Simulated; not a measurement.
# Ge8Li4Hf4, PBE: a self-consistent calculation at fixed positions

Program: an electronic-structure code (development build), plane waves with its own PAW datasets. The cell is a known structure type with other elements put in, at an estimated volume. It was generated, and needn't be a real material.

## Input

Lengths are in Å, energies in eV and positions fractional. Keys for the starting density, mixing and convergence are left out.

```yaml
crystal:
  lattice:
    - [7.766544, 0.0, 0.0]
    - [0.0, 3.78222, 0.0]
    - [0.0, 0.0, 10.365016]
  atoms:
    - { symbol: Ge, position: [0.66, 0.25, 0.677] }
    - { symbol: Ge, position: [0.84, 0.75, 0.177] }
    - { symbol: Ge, position: [0.16, 0.25, 0.823] }
    - { symbol: Ge, position: [0.34, 0.75, 0.323] }
    - { symbol: Li, position: [0.995, 0.25, 0.617] }
    - { symbol: Li, position: [0.505, 0.75, 0.117] }
    - { symbol: Li, position: [0.495, 0.25, 0.883] }
    - { symbol: Li, position: [0.005, 0.75, 0.383] }
    - { symbol: Ge, position: [0.227, 0.25, 0.437] }
    - { symbol: Ge, position: [0.273, 0.75, 0.937] }
    - { symbol: Ge, position: [0.727, 0.25, 0.063] }
    - { symbol: Ge, position: [0.773, 0.75, 0.563] }
    - { symbol: Hf, position: [0.135, 0.25, 0.135] }
    - { symbol: Hf, position: [0.365, 0.75, 0.635] }
    - { symbol: Hf, position: [0.635, 0.25, 0.365] }
    - { symbol: Hf, position: [0.865, 0.75, 0.865] }
kpoints:
  mp_grid: { grid: [3, 5, 2], shift: [0.0, 0.0, 0.0] }
magnetization:
  spin_polarized: false
scf:
  occupations: { method: cold, width: 0.17 }
  lower_state_search: "off"
hamiltonian:
  pseudopotentials: { kind: paw }
  xc: pbe
basis:
  ecutwfc: 420
```

## Result

- Free energy: -98066.5908 eV per cell, -6129.1619 eV per atom (its zero depends on the PAW datasets)
- Energy extrapolated to zero smearing: -98066.5991 eV per cell
- Valence electrons: 228
- k-points at the start of the run: 12
- Spin: not polarised

Electrons near each atom are the smooth valence density's integral over a sphere (radii in Å: Ge 1.40, Li 1.40, Hf 1.40). The spheres may overlap, only waves up to 11 Å⁻¹ are summed, and the values aren't ionic charges.

| Atom | Electrons |
|---|---|
| Ge 1 | 13.12 |
| Ge 2 | 13.12 |
| Ge 3 | 13.12 |
| Ge 4 | 13.12 |
| Li 5 | 2.93 |
| Li 6 | 2.93 |
| Li 7 | 2.93 |
| Li 8 | 2.93 |
| Ge 9 | 13.16 |
| Ge 10 | 13.16 |
| Ge 11 | 13.16 |
| Ge 12 | 13.16 |
| Hf 13 | 23.69 |
| Hf 14 | 23.69 |
| Hf 15 | 23.69 |
| Hf 16 | 23.69 |

Long-wave Fourier components of the smooth valence density, as its integral over the cell times exp(-iG·r), in electrons:

| h k l | d, Å | Re | Im |
|---|---|---|---|
| 1 0 1 | 6.215 | 38.2 | 0.00 |
| 1 0 -1 | 6.215 | 38.2 | 0.00 |
| 0 0 2 | 5.183 | -5.55 | 0.00 |
| 1 0 2 | 4.311 | 1.08 | 0.00 |
| 1 0 -2 | 4.311 | -1.08 | 0.00 |
| 2 0 0 | 3.883 | -62.1 | 0.00 |
| 2 0 1 | 3.636 | -27.9 | 0.00 |
| 2 0 -1 | 3.636 | 27.9 | 0.00 |
| 0 1 1 | 3.553 | -29.9 | 0.00 |
| 0 1 -1 | 3.553 | 29.9 | 0.00 |
| 1 1 1 | 3.231 | -14.2 | 0.00 |
| 1 1 -1 | 3.231 | -14.2 | 0.00 |
| 1 -1 1 | 3.231 | 14.2 | 0.00 |
| 1 -1 -1 | 3.231 | 14.2 | 0.00 |

This state isn't known to be the ground state.
